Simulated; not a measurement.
# Si2O4, a composed functional: a self-consistent calculation at fixed positions

Program: an electronic-structure code (development build), plane waves with its own PAW datasets. The cell matches entry 9005800 of the Crystallography Open Database, at 0.975 times its volume per atom.

## Input

Lengths are in Å, energies in eV and positions fractional. Keys for the starting density, mixing and convergence are left out.

```yaml
crystal:
  lattice:
    - [4.15704359, 0.0, 0.0]
    - [0.0, 4.15704359, 0.0]
    - [0.0, 0.0, 2.64756355]
  atoms:
    - { symbol: Si, position: [0.0, 0.0, 0.0] }
    - { symbol: Si, position: [0.5, 0.5, 0.5] }
    - { symbol: O, position: [0.3053, 0.3053, 0.0] }
    - { symbol: O, position: [0.1947, 0.8053, 0.5] }
    - { symbol: O, position: [0.6947, 0.6947, 0.0] }
    - { symbol: O, position: [0.8053, 0.1947, 0.5] }
kpoints:
  mp_grid: { grid: [4, 4, 7], shift: [0.0, 0.0, 0.0] }
magnetization:
  spin_polarized: false
scf:
  occupations: { method: tetrahedron }
  lower_state_search: "off"
hamiltonian:
  pseudopotentials: { kind: paw }
  xc: { exchange: { pbe: 0.42, rpw86: 0.58 }, correlation: pbe }
basis:
  ecutwfc: 420
```

## Result

- Free energy: -3573.7334 eV per cell, -595.6222 eV per atom (its zero depends on the PAW datasets)
- Valence electrons: 32
- k-points at the start of the run: 24
- Spin: not polarised

Electrons near each atom are the smooth valence density's integral over a sphere (radii in Å: Si 1.40, O 0.95). The spheres may overlap, only waves up to 11 Å⁻¹ are summed, and the values aren't ionic charges.

| Atom | Electrons |
|---|---|
| Si 1 | 6.71 |
| Si 2 | 6.71 |
| O 3 | 6.03 |
| O 4 | 6.03 |
| O 5 | 6.03 |
| O 6 | 6.03 |

Long-wave Fourier components of the smooth valence density, as its integral over the cell times exp(-iG·r), in electrons:

| h k l | d, Å | Re | Im |
|---|---|---|---|
| 1 1 0 | 2.939 | 3.74 | 0.00 |
| 1 -1 0 | 2.939 | 3.74 | 0.00 |
| 0 1 1 | 2.233 | -4.36 | 0.00 |
| 0 1 -1 | 2.233 | -4.36 | 0.00 |
| 1 0 1 | 2.233 | -4.36 | 0.00 |
| 1 0 -1 | 2.233 | -4.36 | 0.00 |
| 0 2 0 | 2.079 | -9.64 | 0.00 |
| 2 0 0 | 2.079 | -9.64 | 0.00 |
| 1 1 1 | 1.967 | -10.8 | 0.00 |
| 1 1 -1 | 1.967 | -10.8 | 0.00 |
| 1 -1 1 | 1.967 | 10.8 | 0.00 |
| 1 -1 -1 | 1.967 | 10.8 | 0.00 |
| 1 2 0 | 1.859 | 6.81 | 0.00 |
| 1 -2 0 | 1.859 | -6.81 | 0.00 |

This state isn't known to be the ground state.
